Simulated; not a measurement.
# ZrSi, PBE: a self-consistent calculation at fixed positions

Program: an electronic-structure code (development build), plane waves with its own PAW datasets. The cell is a known structure type with other elements put in, then strained and with its atoms displaced. It was generated, and needn't be a real material.

## Input

Lengths are in Å, energies in eV and positions fractional. Keys for the starting density, mixing and convergence are left out.

```yaml
crystal:
  lattice:
    - [-0.004916, 2.475234, 2.453668]
    - [2.489969, -0.037781, 2.486533]
    - [2.467562, 2.485692, -0.015374]
  atoms:
    - { symbol: Zr, position: [0.607114, 0.482806, 0.510532] }
    - { symbol: Si, position: [0.992595, 0.987041, 0.003457] }
kpoints:
  mp_grid: { grid: [6, 6, 6], shift: [0.0, 0.0, 0.5] }
magnetization:
  spin_polarized: false
scf:
  occupations: { method: fermi_dirac }
  lower_state_search: "off"
hamiltonian:
  pseudopotentials: { kind: paw }
  xc: pbe
basis:
  ecutwfc: 420
```

## Result

- Free energy: -4818.6725 eV per cell, -2409.3362 eV per atom (its zero depends on the PAW datasets)
- Energy extrapolated to zero smearing: -4818.6641 eV per cell
- Valence electrons: 16
- k-points at the start of the run: 108
- Spin: not polarised

Electrons near each atom are the smooth valence density's integral over a sphere (radii in Å: Zr 1.40, Si 1.40). The spheres may overlap, only waves up to 11 Å⁻¹ are summed, and the values aren't ionic charges.

| Atom | Electrons |
|---|---|
| Zr 1 | 10.77 |
| Si 2 | 4.29 |

Long-wave Fourier components of the smooth valence density, as its integral over the cell times exp(-iG·r), in electrons:

| h k l | d, Å | Re | Im |
|---|---|---|---|
| 0 1 0 | 2.906 | -4.70 | -0.54 |
| 0 0 1 | 2.872 | -4.67 | 0.35 |
| 1 0 0 | 2.856 | -3.42 | 3.61 |
| 1 1 1 | 2.848 | -3.56 | 3.47 |
| 1 0 1 | 2.499 | 4.03 | -3.08 |
| 0 1 1 | 2.481 | 5.19 | 0.23 |
| 1 1 0 | 2.477 | 4.43 | -2.34 |
| 0 1 -1 | 1.777 | 2.17 | 0.39 |
| 1 -1 0 | 1.770 | 1.57 | -1.65 |
| 1 2 1 | 1.759 | 1.90 | -1.18 |
| 1 1 2 | 1.751 | 1.65 | -1.48 |
| 1 0 -1 | 1.747 | 1.76 | -1.30 |
| 2 1 1 | 1.743 | 0.51 | -2.19 |
| 1 -1 1 | 1.518 | -1.23 | 1.12 |

This state isn't known to be the ground state.
